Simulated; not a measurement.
# O2Mn2H2, a composed functional: a self-consistent calculation at fixed positions

Program: an electronic-structure code (development build), plane waves with its own PAW datasets. The cell is a known structure type with other elements put in, at an estimated volume. It was generated, and needn't be a real material.

## Input

Lengths are in Å, energies in eV and positions fractional. Keys for the starting density, mixing and convergence are left out.

```yaml
crystal:
  lattice:
    - [1.659572, 2.874456, 0.0]
    - [-1.659572, 2.874456, 0.0]
    - [0.0, -1.916304, 5.497599]
  atoms:
    - { symbol: O, position: [0.1218, 0.1218, 0.3654] }
    - { symbol: O, position: [0.8782, 0.8782, 0.6346] }
    - { symbol: Mn, position: [0.2424, 0.2424, 0.7272], spin: 4.5 }
    - { symbol: Mn, position: [0.7576, 0.7576, 0.2728], spin: 4.5 }
    - { symbol: H, position: [0.3701, 0.3701, 0.1103] }
    - { symbol: H, position: [0.6299, 0.6299, 0.8897] }
kpoints:
  mp_grid: { grid: [6, 6, 4], shift: [0, 0, 0] }
magnetization:
  spin_polarized: true
scf:
  occupations: { method: cold, width: 0.1334 }
hamiltonian:
  pseudopotentials: { kind: paw }
  xc: { preset: r2scan0, exx: 0.089 }
basis:
  ecutwfc: 500
```

## Result

- Free energy: -8975.4034 eV per cell, -1495.9006 eV per atom (its zero depends on the PAW datasets)
- Energy extrapolated to zero smearing: -8975.4031 eV per cell
- Valence electrons: 44
- k-points at the start of the run: 47
- Spin: collinear
- Total spin moment of the cell: about 8.0 μB

Electrons near each atom are the smooth valence density's integral over a sphere (radii in Å: O 0.95, Mn 1.40, H 0.66). The spheres may overlap, only waves up to 11 Å⁻¹ are summed, and the values aren't ionic charges. The spin moments are the program's own, from other spheres that don't overlap.

| Atom | Electrons | Spin moment, μB |
|---|---|---|
| O 1 | 5.82 | -0.01 |
| O 2 | 5.82 | -0.01 |
| Mn 3 | 14.71 | 3.62 |
| Mn 4 | 14.71 | 3.62 |
| H 5 | 0.61 | -0.19 |
| H 6 | 0.61 | -0.19 |

Long-wave Fourier components of the smooth valence density, as its integral over the cell times exp(-iG·r), in electrons:

| h k l | d, Å | Re | Im |
|---|---|---|---|
| 0 0 1 | 5.498 | -9.70 | 0.00 |
| 0 1 0 | 2.832 | 6.34 | 0.00 |
| 1 0 0 | 2.832 | 6.34 | 0.00 |
| 1 1 -1 | 2.832 | 6.34 | 0.00 |
| 0 0 2 | 2.749 | -19.5 | 0.00 |
| 0 1 -1 | 2.714 | -19.0 | 0.00 |
| 1 0 -1 | 2.714 | -19.0 | 0.00 |
| 1 1 0 | 2.714 | -19.0 | 0.00 |
| 0 1 1 | 2.358 | 8.60 | 0.00 |
| 1 0 1 | 2.358 | 8.60 | 0.00 |
| 1 1 -2 | 2.358 | 8.60 | 0.00 |
| 0 1 -2 | 2.167 | -0.83 | 0.00 |
| 1 0 -2 | 2.167 | -0.83 | 0.00 |
| 1 1 1 | 2.167 | -0.83 | 0.00 |

This state isn't known to be the ground state.
